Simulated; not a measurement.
# O2La2S, r2SCAN: a self-consistent calculation at fixed positions

Program: an electronic-structure code (development build), plane waves with its own PAW datasets. The cell matches entry 2106402 of the Crystallography Open Database, at 1.001 times its volume per atom.

## Input

Lengths are in Å, energies in eV and positions fractional. Keys for the starting density, mixing and convergence are left out.

```yaml
crystal:
  lattice:
    - [4.05041913, 0.0, 0.0]
    - [-2.02520956, 3.507769, 0.0]
    - [0.0, 0.0, 6.94143204]
  atoms:
    - { symbol: O, position: [0.6667, 0.3333, 0.6287] }
    - { symbol: O, position: [0.3333, 0.6667, 0.3713] }
    - { symbol: La, position: [0.66667, 0.33333, 0.27929] }
    - { symbol: La, position: [0.33333, 0.66667, 0.72071] }
    - { symbol: S, position: [0.0, 0.0, 0.0] }
kpoints:
  mp_grid: { grid: [5, 5, 3], shift: [0.0, 0.0, 0.5] }
magnetization:
  spin_polarized: false
scf:
  occupations: { method: methfessel_paxton, width: 0.1809 }
  lower_state_search: "off"
hamiltonian:
  pseudopotentials: { kind: paw }
  xc: r2scan
basis:
  ecutwfc: 500
```

## Result

- Free energy: -14584.4340 eV per cell, -2916.8868 eV per atom (its zero depends on the PAW datasets)
- Energy extrapolated to zero smearing: -14584.4340 eV per cell
- Valence electrons: 40
- k-points at the start of the run: 24
- Spin: not polarised

Electrons near each atom are the smooth valence density's integral over a sphere (radii in Å: O 0.95, La 1.40, S 1.32). The spheres may overlap, only waves up to 11 Å⁻¹ are summed, and the values aren't ionic charges.

| Atom | Electrons |
|---|---|
| O 1 | 5.71 |
| O 2 | 5.71 |
| La 3 | 8.21 |
| La 4 | 8.21 |
| S 5 | 5.43 |

Long-wave Fourier components of the smooth valence density, as its integral over the cell times exp(-iG·r), in electrons:

| h k l | d, Å | Re | Im |
|---|---|---|---|
| 0 0 1 | 6.941 | -5.90 | 0.00 |
| 1 0 0 | 3.508 | -6.75 | 0.00 |
| 0 1 0 | 3.508 | -6.75 | 0.00 |
| 1 -1 0 | 3.508 | -6.75 | 0.00 |
| 0 0 2 | 3.471 | -6.43 | 0.00 |
| 0 1 1 | 3.131 | 5.61 | 0.00 |
| 0 1 -1 | 3.131 | 8.46 | 0.00 |
| 1 0 1 | 3.131 | 8.46 | 0.00 |
| 1 0 -1 | 3.131 | 5.61 | 0.00 |
| 1 -1 1 | 3.131 | 5.61 | 0.00 |
| 1 -1 -1 | 3.131 | 8.46 | 0.00 |
| 0 1 2 | 2.467 | -0.62 | 0.00 |
| 0 1 -2 | 2.467 | 9.52 | 0.00 |
| 1 0 2 | 2.467 | 9.52 | 0.00 |

This state isn't known to be the ground state.
